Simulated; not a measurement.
# C3NH9, a composed functional: a self-consistent calculation at fixed positions

Program: an electronic-structure code (development build), plane waves with its own PAW datasets. The system is an isolated atom, molecule or cluster in a periodic box.

## Input

Lengths are in Å, energies in eV and positions fractional. Keys for the starting density, mixing and convergence are left out.

```yaml
crystal:
  lattice:
    - [10.7259, 0.0, 0.0]
    - [0.0, 9.942775, 0.0]
    - [0.0, 0.0, 11.289397]
  atoms:
    - { symbol: C, position: [0.478111445, 0.537393886, 0.404099849] }
    - { symbol: "N", position: [0.601086619, 0.612111885, 0.406164185] }
    - { symbol: C, position: [0.478133267, 0.428667388, 0.500208695] }
    - { symbol: C, position: [0.435064077, 0.491621268, 0.618300542] }
    - { symbol: H, position: [0.405187476, 0.613666302, 0.422985078] }
    - { symbol: H, position: [0.467407442, 0.498690582, 0.315896936] }
    - { symbol: H, position: [0.606553407, 0.64131887, 0.490287651] }
    - { symbol: H, position: [0.667507073, 0.536557472, 0.405492847] }
    - { symbol: H, position: [0.5646149, 0.392190918, 0.509639497] }
    - { symbol: H, position: [0.409891059, 0.35868113, 0.468043588] }
    - { symbol: H, position: [0.466841842, 0.428276375, 0.684103064] }
    - { symbol: H, position: [0.332492927, 0.505918331, 0.61912167] }
    - { symbol: H, position: [0.480393719, 0.591453877, 0.626563261] }
kpoints:
  mp_grid: { grid: [1, 1, 1], shift: [0.0, 0.0, 0.0] }
magnetization:
  spin_polarized: false
scf:
  occupations: { method: fermi_dirac }
  lower_state_search: "off"
hamiltonian:
  pseudopotentials: { kind: paw }
  xc: { exchange: r2scan, correlation: pbe }
basis:
  ecutwfc: 500
```

## Result

- Free energy: -1286.2614 eV per cell, -98.9432 eV per atom (its zero depends on the PAW datasets)
- Energy extrapolated to zero smearing: -1286.2614 eV per cell
- Valence electrons: 26
- k-points at the start of the run: 1
- Spin: not polarised

Electrons near each atom are the smooth valence density's integral over a sphere (radii in Å: C 1.06, N 1.02, H 0.66). The spheres may overlap, only waves up to 11 Å⁻¹ are summed, and the values aren't ionic charges.

| Atom | Electrons |
|---|---|
| C 1 | 4.66 |
| N 2 | 5.45 |
| C 3 | 4.79 |
| C 4 | 4.66 |
| H 5 | 0.87 |
| H 6 | 0.92 |
| H 7 | 1.03 |
| H 8 | 0.95 |
| H 9 | 1.01 |
| H 10 | 0.92 |
| H 11 | 0.97 |
| H 12 | 0.86 |
| H 13 | 0.87 |

Long-wave Fourier components of the smooth valence density, as its integral over the cell times exp(-iG·r), in electrons:

| h k l | d, Å | Re | Im |
|---|---|---|---|
| 0 0 1 | 11.289 | -20.6 | -2.22 |
| 1 0 0 | 10.726 | -22.1 | -0.26 |
| 0 1 0 | 9.943 | -21.8 | 2.67 |
| 1 0 1 | 7.776 | 20.6 | 1.61 |
| 1 0 -1 | 7.776 | 14.4 | -1.89 |
| 0 1 1 | 7.462 | 19.8 | -0.53 |
| 0 1 -1 | 7.462 | 14.2 | -3.22 |
| 1 1 0 | 7.292 | 16.1 | -0.89 |
| 1 -1 0 | 7.292 | 21.1 | 2.61 |
| 1 1 1 | 6.125 | -17.3 | 0.72 |
| 1 1 -1 | 6.125 | -7.64 | 0.89 |
| 1 -1 1 | 6.125 | -17.0 | -3.62 |
| 1 -1 -1 | 6.125 | -16.2 | 0.60 |
| 0 0 2 | 5.645 | 8.75 | 4.13 |

This state isn't known to be the ground state.
